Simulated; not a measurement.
# Au2Bi2As2O10, PBEsol: a self-consistent calculation at fixed positions

Program: an electronic-structure code (development build), plane waves with its own PAW datasets. The cell is a known structure type with other elements put in, then strained and with its atoms displaced. It was generated, and needn't be a real material.

## Input

Lengths are in Å, energies in eV and positions fractional. Keys for the starting density, mixing and convergence are left out.

```yaml
crystal:
  lattice:
    - [6.866373, 0.123515, -0.098415]
    - [-2.404211, 6.502825, -0.028349]
    - [-0.610708, -2.001927, 5.046999]
  atoms:
    - { symbol: Au, position: [0.368387, 0.745158, 0.834918] }
    - { symbol: Au, position: [0.642646, 0.248269, 0.161598] }
    - { symbol: Bi, position: [0.224506, 0.968837, 0.401046] }
    - { symbol: Bi, position: [0.764229, 0.04992, 0.591229] }
    - { symbol: As, position: [0.187389, 0.399505, 0.165194] }
    - { symbol: As, position: [0.821026, 0.59776, 0.822305] }
    - { symbol: O, position: [0.500839, 0.051422, 0.776975] }
    - { symbol: O, position: [0.493748, 0.943392, 0.224459] }
    - { symbol: O, position: [0.219847, 0.627914, 0.409336] }
    - { symbol: O, position: [0.777312, 0.371127, 0.584304] }
    - { symbol: O, position: [0.242832, 0.420962, 0.852763] }
    - { symbol: O, position: [0.769398, 0.578846, 0.123638] }
    - { symbol: O, position: [0.914412, 0.207389, 0.103442] }
    - { symbol: O, position: [0.074474, 0.779487, 0.894539] }
    - { symbol: O, position: [0.339627, 0.280538, 0.256634] }
    - { symbol: O, position: [0.638952, 0.730611, 0.733046] }
kpoints:
  mp_grid: { grid: [3, 3, 4], shift: [0.0, 0.5, 0.0] }
magnetization:
  spin_polarized: false
scf:
  occupations: { method: fermi_dirac }
  lower_state_search: "off"
hamiltonian:
  pseudopotentials: { kind: paw }
  xc: pbesol
total_charge: -2
basis:
  ecutwfc: 420
```

## Result

- Free energy: -65695.3222 eV per cell, -4105.9576 eV per atom (its zero depends on the PAW datasets)
- Energy extrapolated to zero smearing: -65695.2644 eV per cell
- Valence electrons: 160
- k-points at the start of the run: 19
- Spin: not polarised

Electrons near each atom are the smooth valence density's integral over a sphere (radii in Å: Au 1.40, Bi 1.40, As 1.40, O 0.95). The spheres may overlap, only waves up to 11 Å⁻¹ are summed, and the values aren't ionic charges.

| Atom | Electrons |
|---|---|
| Au 1 | 18.33 |
| Au 2 | 18.32 |
| Bi 3 | 12.74 |
| Bi 4 | 12.83 |
| As 5 | 16.48 |
| As 6 | 16.58 |
| O 7 | 5.71 |
| O 8 | 5.71 |
| O 9 | 5.84 |
| O 10 | 5.93 |
| O 11 | 5.62 |
| O 12 | 5.66 |
| O 13 | 5.72 |
| O 14 | 5.79 |
| O 15 | 5.82 |
| O 16 | 5.68 |

Long-wave Fourier components of the smooth valence density, as its integral over the cell times exp(-iG·r), in electrons:

| h k l | d, Å | Re | Im |
|---|---|---|---|
| 1 0 0 | 6.261 | -13.0 | 0.30 |
| 0 1 0 | 6.064 | -4.19 | -1.28 |
| 1 -1 0 | 5.589 | -30.8 | 1.70 |
| 0 0 1 | 5.018 | 16.8 | 0.51 |
| 0 1 -1 | 4.869 | 17.9 | 2.10 |
| 1 0 -1 | 4.533 | 12.1 | 1.11 |
| 1 -1 1 | 3.967 | -8.20 | -0.36 |
| 1 1 -1 | 3.731 | -20.3 | 1.53 |
| 1 1 0 | 3.691 | -0.53 | 0.16 |
| 1 -1 -1 | 3.538 | 5.10 | 0.90 |
| 1 0 1 | 3.497 | -14.9 | -1.29 |
| 2 -1 0 | 3.374 | 35.2 | -7.82 |
| 0 1 1 | 3.304 | -53.3 | -1.25 |
| 1 -2 0 | 3.281 | -16.9 | -0.28 |

This state isn't known to be the ground state.
